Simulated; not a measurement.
# Cr2F8Gd2, PBE: a self-consistent calculation at fixed positions

Program: an electronic-structure code (development build), plane waves with its own PAW datasets. The cell is a known structure type with other elements put in, then strained and with its atoms displaced. It was generated, and needn't be a real material.

## Input

Lengths are in Å, energies in eV and positions fractional. Keys for the starting density, mixing and convergence are left out.

```yaml
crystal:
  lattice:
    - [-0.005318, 5.715839, -0.003205]
    - [5.657357, -0.005318, 0.07035]
    - [2.758311, 2.858346, -5.320443]
  atoms:
    - { symbol: Cr, position: [0.501247, 0.992733, 0.994636] }
    - { symbol: Cr, position: [0.001231, 0.499308, 0.002438] }
    - { symbol: F, position: [0.80219, 0.30734, 0.758882] }
    - { symbol: F, position: [0.312532, 0.441149, 0.748183] }
    - { symbol: F, position: [0.424846, 0.948531, 0.75371] }
    - { symbol: F, position: [0.931562, 0.812901, 0.756638] }
    - { symbol: F, position: [0.698358, 0.555377, 0.2403] }
    - { symbol: F, position: [0.213512, 0.685255, 0.23642] }
    - { symbol: F, position: [0.046373, 0.229003, 0.234141] }
    - { symbol: F, position: [0.547568, 0.069458, 0.23251] }
    - { symbol: Gd, position: [0.243191, 0.244131, 0.499352] }
    - { symbol: Gd, position: [0.727983, 0.746467, 0.513066] }
kpoints:
  mp_grid: { grid: [4, 4, 4], shift: [0.0, 0.0, 0.5] }
magnetization:
  spin_polarized: false
scf:
  occupations: { method: fermi_dirac }
  lower_state_search: "off"
hamiltonian:
  pseudopotentials: { kind: paw }
  xc: pbe
basis:
  ecutwfc: 420
```

## Result

- Free energy: -31880.7820 eV per cell, -2656.7318 eV per atom (its zero depends on the PAW datasets)
- Energy extrapolated to zero smearing: -31879.5304 eV per cell
- Valence electrons: 120
- k-points at the start of the run: 32
- Spin: not polarised

Electrons near each atom are the smooth valence density's integral over a sphere (radii in Å: Cr 1.40, F 0.96, Gd 1.40). The spheres may overlap, only waves up to 11 Å⁻¹ are summed, and the values aren't ionic charges.

| Atom | Electrons |
|---|---|
| Cr 1 | 13.68 |
| Cr 2 | 13.87 |
| F 3 | 6.71 |
| F 4 | 6.73 |
| F 5 | 6.74 |
| F 6 | 6.71 |
| F 7 | 6.73 |
| F 8 | 6.72 |
| F 9 | 6.76 |
| F 10 | 6.73 |
| Gd 11 | 15.80 |
| Gd 12 | 15.79 |

Long-wave Fourier components of the smooth valence density, as its integral over the cell times exp(-iG·r), in electrons:

| h k l | d, Å | Re | Im |
|---|---|---|---|
| 0 0 1 | 5.353 | -2.10 | 1.45 |
| 0 1 0 | 5.054 | -1.43 | -0.88 |
| 1 0 1 | 5.045 | 0.31 | 0.06 |
| 1 0 0 | 5.040 | -2.22 | -0.35 |
| 0 1 1 | 4.950 | -1.73 | 3.02 |
| 1 -1 0 | 4.024 | -5.29 | 2.47 |
| 1 1 1 | 4.017 | -4.49 | 2.26 |
| 1 -1 1 | 3.246 | -41.5 | 2.11 |
| 1 1 0 | 3.239 | -42.3 | -3.46 |
| 1 -1 -1 | 3.188 | -44.1 | -3.53 |
| 1 1 2 | 3.187 | -41.5 | -0.63 |
| 0 1 -1 | 3.053 | 1.58 | -2.25 |
| 1 0 2 | 3.029 | 0.56 | -0.19 |
| 1 0 -1 | 3.026 | 2.13 | 0.70 |

This state isn't known to be the ground state.
